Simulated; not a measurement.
# Ge8Yb4, r2SCAN +U: a self-consistent calculation at fixed positions

Program: an electronic-structure code (development build), plane waves with its own PAW datasets. The cell is a known structure type with other elements put in, at an estimated volume. It was generated, and needn't be a real material.

## Input

Lengths are in Å, energies in eV and positions fractional. Keys for the starting density, mixing and convergence are left out.

```yaml
crystal:
  lattice:
    - [6.326426, 0.0, 0.0]
    - [-3.163213, 5.478847, 0.0]
    - [0.0, 0.0, 10.250174]
  atoms:
    - { symbol: Ge, position: [0.8304, 0.6608, 0.25] }
    - { symbol: Ge, position: [0.1696, 0.8304, 0.75] }
    - { symbol: Ge, position: [0.3392, 0.1696, 0.25] }
    - { symbol: Ge, position: [0.1696, 0.3392, 0.75] }
    - { symbol: Ge, position: [0.8304, 0.1696, 0.25] }
    - { symbol: Ge, position: [0.6608, 0.8304, 0.75] }
    - { symbol: Yb, position: [0.3333, 0.6667, 0.06146] }
    - { symbol: Yb, position: [0.6666, 0.3333, 0.56146] }
    - { symbol: Yb, position: [0.3333, 0.6667, 0.43854] }
    - { symbol: Yb, position: [0.6667, 0.3334, 0.93854] }
    - { symbol: Ge, position: [0.0, 0.0, 0.0] }
    - { symbol: Ge, position: [0.0, 0.0, 0.5] }
kpoints:
  mp_grid: { grid: [4, 4, 2], shift: [0.0, 0.0, 0.5] }
magnetization:
  spin_polarized: false
scf:
  occupations: { method: fermi_dirac, width: 0.0146 }
hamiltonian:
  pseudopotentials: { kind: paw }
  xc: r2scan
  hubbard:
    projectors: all-electron-ortho-atomic
    sites: [{ species: Yb, l: f, u_eff: 2.11 }]
basis:
  ecutwfc: 500
```

## Result

- Free energy: -89644.8651 eV per cell, -7470.4054 eV per atom (its zero depends on the PAW datasets)
- Energy extrapolated to zero smearing: -89644.8568 eV per cell
- Valence electrons: 208
- k-points at the start of the run: 10
- Spin: not polarised

Electrons near each atom are the smooth valence density's integral over a sphere (radii in Å: Ge 1.40, Yb 1.40). The spheres may overlap, only waves up to 11 Å⁻¹ are summed, and the values aren't ionic charges.

| Atom | Electrons |
|---|---|
| Ge 1 | 12.59 |
| Ge 2 | 12.59 |
| Ge 3 | 12.59 |
| Ge 4 | 12.59 |
| Ge 5 | 12.59 |
| Ge 6 | 12.59 |
| Yb 7 | 21.91 |
| Yb 8 | 21.91 |
| Yb 9 | 21.91 |
| Yb 10 | 21.91 |
| Ge 11 | 12.58 |
| Ge 12 | 12.58 |

Eigenvalues of the Hubbard occupation matrices (for one spin):

- Yb 7 4f: 0.99 0.99 0.99 1.00 1.00 1.00 1.00
- Yb 8 4f: 0.99 0.99 0.99 1.00 1.00 1.00 1.00
- Yb 9 4f: 0.99 0.99 0.99 1.00 1.00 1.00 1.00
- Yb 10 4f: 0.99 0.99 0.99 1.00 1.00 1.00 1.00

Long-wave Fourier components of the smooth valence density, as its integral over the cell times exp(-iG·r), in electrons:

| h k l | d, Å | Re | Im |
|---|---|---|---|
| 0 1 0 | 5.479 | -6.38 | 0.01 |
| 1 0 0 | 5.479 | -6.38 | -0.01 |
| 1 -1 0 | 5.479 | -6.39 | -0.01 |
| 0 0 2 | 5.125 | 10.2 | 0.00 |
| 0 1 1 | 4.832 | 4.79 | 0.00 |
| 0 1 -1 | 4.832 | -4.81 | 0.01 |
| 1 0 1 | 4.832 | -4.79 | 0.00 |
| 1 0 -1 | 4.832 | 4.81 | 0.01 |
| 1 -1 1 | 4.832 | 4.80 | 0.01 |
| 1 -1 -1 | 4.832 | -4.80 | -0.01 |
| 0 1 2 | 3.743 | -14.0 | 0.00 |
| 0 1 -2 | 3.743 | -14.0 | 0.01 |
| 1 0 2 | 3.743 | -14.0 | 0.00 |
| 1 0 -2 | 3.743 | -14.0 | -0.01 |

This state isn't known to be the ground state.
